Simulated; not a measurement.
# O, r2SCAN: a self-consistent calculation at fixed positions

Program: an electronic-structure code (development build), plane waves with its own PAW datasets. The system is an isolated atom, molecule or cluster in a periodic box.

## Input

Lengths are in Å, energies in eV and positions fractional. Keys for the starting density, mixing and convergence are left out.

```yaml
crystal:
  lattice:
    - [11.606198, 0.0, 0.0]
    - [0.0, 10.248513, 0.0]
    - [0.0, 0.0, 10.142177]
  atoms:
    - { symbol: O, position: [0.302376, 0.202678, 0.234545] }
kpoints:
  mp_grid: { grid: [1, 1, 1], shift: [0.0, 0.0, 0.0] }
magnetization:
  spin_polarized: false
scf:
  occupations: { method: fermi_dirac }
  lower_state_search: "off"
hamiltonian:
  pseudopotentials: { kind: paw }
  xc: r2scan
basis:
  ecutwfc: 500
```

## Result

- Free energy: -560.6442 eV per cell, -560.6442 eV per atom (its zero depends on the PAW datasets)
- Energy extrapolated to zero smearing: -560.4533 eV per cell
- Valence electrons: 6
- k-points at the start of the run: 1
- Spin: not polarised

Electrons near each atom are the smooth valence density's integral over a sphere (radii in Å: O 0.95). The spheres may overlap, only waves up to 11 Å⁻¹ are summed, and the values aren't ionic charges.

| Atom | Electrons |
|---|---|
| O 1 | 5.02 |

Long-wave Fourier components of the smooth valence density, as its integral over the cell times exp(-iG·r), in electrons:

| h k l | d, Å | Re | Im |
|---|---|---|---|
| 1 0 0 | 11.606 | -1.89 | -5.53 |
| 0 1 0 | 10.248 | 1.70 | -5.55 |
| 0 0 1 | 10.142 | 0.56 | -5.77 |
| 1 1 0 | 7.682 | -5.65 | 0.18 |
| 1 -1 0 | 7.682 | 4.58 | -3.32 |
| 1 0 1 | 7.637 | -5.50 | 1.30 |
| 1 0 -1 | 7.637 | 5.15 | -2.34 |
| 0 1 1 | 7.209 | -5.18 | -2.16 |
| 0 1 -1 | 7.209 | 5.50 | 1.12 |
| 1 1 1 | 6.124 | -0.36 | 5.46 |
| 1 1 -1 | 6.124 | -0.70 | -5.43 |
| 1 -1 1 | 6.124 | -2.76 | -4.72 |
| 1 -1 -1 | 6.124 | 3.62 | 4.10 |
| 2 0 0 | 5.803 | -4.28 | 3.31 |

This state isn't known to be the ground state.
